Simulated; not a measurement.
# Zn2Cl3P, revPBE: a self-consistent calculation at fixed positions

Program: an electronic-structure code (development build), plane waves with its own PAW datasets. The cell is a crystal's, with a point defect. It was generated, and needn't be a real material.

## Input

Lengths are in Å, energies in eV and positions fractional. Keys for the starting density, mixing and convergence are left out.

```yaml
crystal:
  lattice:
    - [3.681559, -0.02141, -0.012223]
    - [-0.02141, 3.654186, 0.016167]
    - [-0.035248, 0.046622, 10.616266]
  atoms:
    - { symbol: Zn, position: [0.023833, 0.028233, 0.003546] }
    - { symbol: Zn, position: [0.502559, 0.492577, 0.5034] }
    - { symbol: Cl, position: [0.998212, 0.470984, 0.125707] }
    - { symbol: Cl, position: [0.025661, 0.511411, 0.619385] }
    - { symbol: P, position: [0.499846, 0.985872, 0.359511] }
    - { symbol: Cl, position: [0.50341, 0.985167, 0.873525] }
kpoints:
  mp_grid: { grid: [5, 5, 2], shift: [0.5, 0.5, 0.0] }
magnetization:
  spin_polarized: false
scf:
  occupations: { method: fermi_dirac }
  lower_state_search: "off"
hamiltonian:
  pseudopotentials: { kind: paw }
  xc: revpbe
total_charge: -1
basis:
  ecutwfc: 420
```

## Result

- Free energy: -10648.0797 eV per cell, -1774.6799 eV per atom (its zero depends on the PAW datasets)
- Energy extrapolated to zero smearing: -10648.0531 eV per cell
- Valence electrons: 51
- k-points at the start of the run: 26
- Spin: not polarised

Electrons near each atom are the smooth valence density's integral over a sphere (radii in Å: Zn 1.40, Cl 1.28, P 1.39). The spheres may overlap, only waves up to 11 Å⁻¹ are summed, and the values aren't ionic charges.

| Atom | Electrons |
|---|---|
| Zn 1 | 11.64 |
| Zn 2 | 11.70 |
| Cl 3 | 6.35 |
| Cl 4 | 6.40 |
| P 5 | 4.34 |
| Cl 6 | 6.32 |

Long-wave Fourier components of the smooth valence density, as its integral over the cell times exp(-iG·r), in electrons:

| h k l | d, Å | Re | Im |
|---|---|---|---|
| 0 0 1 | 10.616 | 1.34 | 0.86 |
| 0 0 2 | 5.308 | 20.3 | -2.83 |
| 1 0 0 | 3.681 | 1.59 | -1.82 |
| 0 1 0 | 3.654 | -1.96 | -1.92 |
| 0 0 3 | 3.539 | -1.29 | 2.08 |
| 1 0 -1 | 3.485 | 15.9 | 0.70 |
| 1 0 1 | 3.471 | 16.7 | -2.47 |
| 0 1 1 | 3.464 | 18.5 | -0.99 |
| 0 1 -1 | 3.446 | 20.2 | -2.60 |
| 1 0 -2 | 3.034 | 1.18 | 11.4 |
| 0 1 2 | 3.022 | -1.75 | 10.4 |
| 1 0 2 | 3.016 | -0.17 | -13.6 |
| 0 1 -2 | 2.998 | 0.20 | -14.0 |
| 0 0 4 | 2.654 | 5.96 | -2.24 |

This state isn't known to be the ground state.
